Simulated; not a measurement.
# Si2Nd, r2SCAN: a self-consistent calculation at fixed positions

Program: an electronic-structure code (development build), plane waves with its own PAW datasets. The cell is a known structure type with other elements put in, at an estimated volume. It was generated, and needn't be a real material.

## Input

Lengths are in Å, energies in eV and positions fractional. Keys for the starting density, mixing and convergence are left out.

```yaml
crystal:
  lattice:
    - [2.021023, 3.50051, 0.0]
    - [-2.021023, 3.50051, 0.0]
    - [0.0, 0.0, 4.47099]
  atoms:
    - { symbol: Si, position: [0.3333, 0.3334, 0.5] }
    - { symbol: Si, position: [0.6666, 0.6667, 0.5] }
    - { symbol: Nd, position: [0.0, 0.0, 0.0] }
kpoints:
  mp_grid: { grid: [5, 5, 4], shift: [0.0, 0.0, 0.5] }
magnetization:
  spin_polarized: false
scf:
  occupations: { method: methfessel_paxton, width: 0.1071 }
hamiltonian:
  pseudopotentials: { kind: paw }
  xc: r2scan
basis:
  ecutwfc: 500
```

## Result

- Free energy: -8622.3514 eV per cell, -2874.1171 eV per atom (its zero depends on the PAW datasets)
- Energy extrapolated to zero smearing: -8622.3446 eV per cell
- Valence electrons: 22
- k-points at the start of the run: 50 (the crystal's symmetry wasn't imposed)
- Spin: not polarised

Electrons near each atom are the smooth valence density's integral over a sphere (radii in Å: Si 1.40, Nd 1.40). The spheres may overlap, only waves up to 11 Å⁻¹ are summed, and the values aren't ionic charges.

| Atom | Electrons |
|---|---|
| Si 1 | 3.59 |
| Si 2 | 3.59 |
| Nd 3 | 11.52 |

Long-wave Fourier components of the smooth valence density, as the integral over the cell of the density times exp(-iG·r), in electrons:

| h k l | d, Å | Re | Im |
|---|---|---|---|
| 0 0 1 | 4.471 | 5.01 | 0.00 |
| 0 1 0 | 3.501 | 6.18 | 0.00 |
| 1 0 0 | 3.501 | 6.18 | 0.00 |
| 1 1 0 | 3.501 | 6.17 | 0.00 |
| 0 1 1 | 2.756 | 6.60 | 0.00 |
| 0 1 -1 | 2.756 | 6.60 | 0.00 |
| 1 0 1 | 2.756 | 6.60 | 0.00 |
| 1 0 -1 | 2.756 | 6.60 | 0.00 |
| 1 1 1 | 2.756 | 6.60 | 0.00 |
| 1 1 -1 | 2.756 | 6.59 | 0.00 |
| 0 0 2 | 2.236 | 4.42 | 0.00 |
| 1 -1 0 | 2.021 | 3.31 | 0.00 |
| 1 2 0 | 2.021 | 3.32 | 0.00 |
| 2 1 0 | 2.021 | 3.32 | 0.00 |

This state isn't known to be the ground state. Spin polarisation was switched off, and a magnetic state may lie much lower.
